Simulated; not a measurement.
# OSn2, PBE: a self-consistent calculation at fixed positions

Program: an electronic-structure code (development build), plane waves with its own PAW datasets. The cell is a known structure type with other elements put in, then strained and with its atoms displaced. It was generated, and needn't be a real material.

## Input

Lengths are in Å, energies in eV and positions fractional. Keys for the starting density, mixing and convergence are left out.

```yaml
crystal:
  lattice:
    - [0.000436, 3.279485, 3.318049]
    - [3.261197, 0.010807, 3.307678]
    - [3.247901, 3.255818, 0.024103]
  atoms:
    - { symbol: O, position: [0.479801, 0.552234, 0.452468] }
    - { symbol: Sn, position: [0.981688, 0.024497, 0.005467] }
    - { symbol: Sn, position: [0.237155, 0.171158, 0.323555] }
kpoints:
  mp_grid: { grid: [5, 5, 5], shift: [0.0, 0.0, 0.0] }
magnetization:
  spin_polarized: false
scf:
  occupations: { method: tetrahedron }
  lower_state_search: "off"
hamiltonian:
  pseudopotentials: { kind: paw }
  xc: pbe
basis:
  ecutwfc: 420
```

## Result

- Free energy: -12612.6472 eV per cell, -4204.2157 eV per atom (its zero depends on the PAW datasets)
- Valence electrons: 34
- k-points at the start of the run: 63
- Spin: not polarised

Electrons near each atom are the smooth valence density's integral over a sphere (radii in Å: O 0.95, Sn 1.40). The spheres may overlap, only waves up to 11 Å⁻¹ are summed, and the values aren't ionic charges.

| Atom | Electrons |
|---|---|
| O 1 | 5.38 |
| Sn 2 | 12.25 |
| Sn 3 | 12.29 |

Long-wave Fourier components of the smooth valence density, as its integral over the cell times exp(-iG·r), in electrons:

| h k l | d, Å | Re | Im |
|---|---|---|---|
| 1 1 1 | 3.792 | 3.42 | 8.39 |
| 1 0 0 | 3.791 | 5.30 | -9.17 |
| 0 1 0 | 3.776 | 9.30 | -8.39 |
| 0 0 1 | 3.755 | 0.44 | -10.4 |
| 1 1 0 | 3.301 | 6.06 | -6.07 |
| 1 0 1 | 3.262 | 4.92 | 5.89 |
| 0 1 1 | 3.254 | 4.55 | -2.06 |
| 2 1 1 | 2.333 | 16.0 | 2.28 |
| 1 2 1 | 2.322 | 14.9 | 1.37 |
| 1 0 -1 | 2.312 | 14.9 | 3.55 |
| 1 -1 0 | 2.308 | 15.1 | 0.74 |
| 0 1 -1 | 2.308 | 12.7 | 2.30 |
| 1 1 2 | 2.299 | 15.1 | -1.43 |
| 2 2 1 | 1.993 | 5.64 | -4.29 |

This state isn't known to be the ground state.
